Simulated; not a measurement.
# VIn, a composed functional: a self-consistent calculation at fixed positions

Program: an electronic-structure code (development build), plane waves with its own PAW datasets. The cell is a known structure type with other elements put in, then strained and with its atoms displaced. It was generated, and needn't be a real material.

## Input

Lengths are in Å, energies in eV and positions fractional. Keys for the starting density, mixing and convergence are left out.

```yaml
crystal:
  lattice:
    - [1.645625, 2.821833, 0.0007]
    - [-1.597784, 2.794212, -0.011798]
    - [-0.000723, -1.87982, 4.132865]
  atoms:
    - { symbol: V, position: [0.015906, 0.974958, 0.988381], spin: 2.0 }
    - { symbol: In, position: [0.495036, 0.501239, 0.493955] }
kpoints:
  mp_grid: { grid: [6, 7, 4], shift: [0, 0, 0] }
magnetization:
  spin_polarized: true
scf:
  occupations: { method: fermi_dirac }
hamiltonian:
  pseudopotentials: { kind: paw }
  xc:
    exchange: pbe
    correlation: pbe
    exx: { coeff: 0.462, omega: 0.261 }
basis:
  ecutwfc: 420
```

## Result

- Free energy: -8515.5936 eV per cell, -4257.7968 eV per atom (its zero depends on the PAW datasets)
- Energy extrapolated to zero smearing: -8515.5884 eV per cell
- Valence electrons: 26
- k-points at the start of the run: 86
- Spin: collinear
- Total spin moment of the cell: about 2.6 μB

Electrons near each atom are the smooth valence density's integral over a sphere (radii in Å: V 1.40, In 1.40). The spheres may overlap, only waves up to 11 Å⁻¹ are summed, and the values aren't ionic charges. The spin moments are the program's own, from other spheres that don't overlap.

| Atom | Electrons | Spin moment, μB |
|---|---|---|
| V 1 | 11.95 | 2.40 |
| In 2 | 11.75 | -0.05 |

Long-wave Fourier components of the smooth valence density, as its integral over the cell times exp(-iG·r), in electrons:

| h k l | d, Å | Re | Im |
|---|---|---|---|
| 0 0 1 | 4.129 | 0.53 | 0.37 |
| 1 0 0 | 2.761 | 0.71 | -1.00 |
| 1 1 -1 | 2.741 | 0.76 | -0.02 |
| 0 1 0 | 2.715 | 0.67 | 1.27 |
| 1 0 -1 | 2.569 | 13.7 | -1.31 |
| 1 1 0 | 2.553 | 13.8 | 0.57 |
| 0 1 -1 | 2.550 | 13.7 | 0.32 |
| 1 0 1 | 2.094 | 11.0 | 0.18 |
| 1 1 -2 | 2.084 | 11.0 | -0.79 |
| 0 0 2 | 2.064 | 10.6 | 1.22 |
| 0 1 1 | 2.063 | 10.7 | 1.51 |
| 0 1 -2 | 1.860 | 1.07 | 0.40 |
| 1 0 -2 | 1.860 | 0.90 | -1.09 |
| 1 1 1 | 1.854 | 1.02 | 0.42 |

This state isn't known to be the ground state.
